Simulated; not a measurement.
# EuSe, PBE: a self-consistent calculation at fixed positions

Program: an electronic-structure code (development build), plane waves with its own PAW datasets. The cell is a known structure type with other elements put in, then strained and with its atoms displaced. It was generated, and needn't be a real material.

## Input

Lengths are in Å, energies in eV and positions fractional. Keys for the starting density, mixing and convergence are left out.

```yaml
crystal:
  lattice:
    - [-0.000132, 2.952659, 2.952999]
    - [2.952588, -0.000647, 2.953513]
    - [2.951801, 2.952386, 0.000141]
  atoms:
    - { symbol: Eu, position: [0.959363, 0.034777, 0.012342] }
    - { symbol: Se, position: [0.507852, 0.502292, 0.470505] }
kpoints:
  mp_grid: { grid: [5, 5, 5], shift: [0.0, 0.0, 0.0] }
magnetization:
  spin_polarized: false
scf:
  occupations: { method: fermi_dirac }
  lower_state_search: "off"
hamiltonian:
  pseudopotentials: { kind: paw }
  xc: pbe
basis:
  ecutwfc: 420
```

## Result

- Free energy: -14232.8243 eV per cell, -7116.4121 eV per atom (its zero depends on the PAW datasets)
- Energy extrapolated to zero smearing: -14232.4058 eV per cell
- Valence electrons: 33
- k-points at the start of the run: 63
- Spin: not polarised

Electrons near each atom are the smooth valence density's integral over a sphere (radii in Å: Eu 1.40, Se 1.40). The spheres may overlap, only waves up to 11 Å⁻¹ are summed, and the values aren't ionic charges.

| Atom | Electrons |
|---|---|
| Eu 1 | 14.81 |
| Se 2 | 15.17 |

Long-wave Fourier components of the smooth valence density, as its integral over the cell times exp(-iG·r), in electrons:

| h k l | d, Å | Re | Im |
|---|---|---|---|
| 0 1 0 | 3.410 | -1.35 | -2.17 |
| 1 0 0 | 3.409 | -1.43 | 3.31 |
| 1 1 1 | 3.409 | -1.02 | -1.88 |
| 0 0 1 | 3.409 | -0.93 | -3.02 |
| 1 1 0 | 2.953 | 20.3 | -0.34 |
| 1 0 1 | 2.953 | 20.1 | 3.15 |
| 0 1 1 | 2.952 | 19.7 | -0.93 |
| 0 1 -1 | 2.088 | 14.2 | -2.50 |
| 1 2 1 | 2.088 | 14.2 | -0.75 |
| 1 -1 0 | 2.088 | 13.7 | 2.60 |
| 2 1 1 | 2.088 | 14.3 | 1.93 |
| 1 0 -1 | 2.088 | 13.9 | 0.18 |
| 1 1 2 | 2.087 | 14.0 | 1.70 |
| 1 2 0 | 1.781 | -2.06 | -0.36 |

This state isn't known to be the ground state.
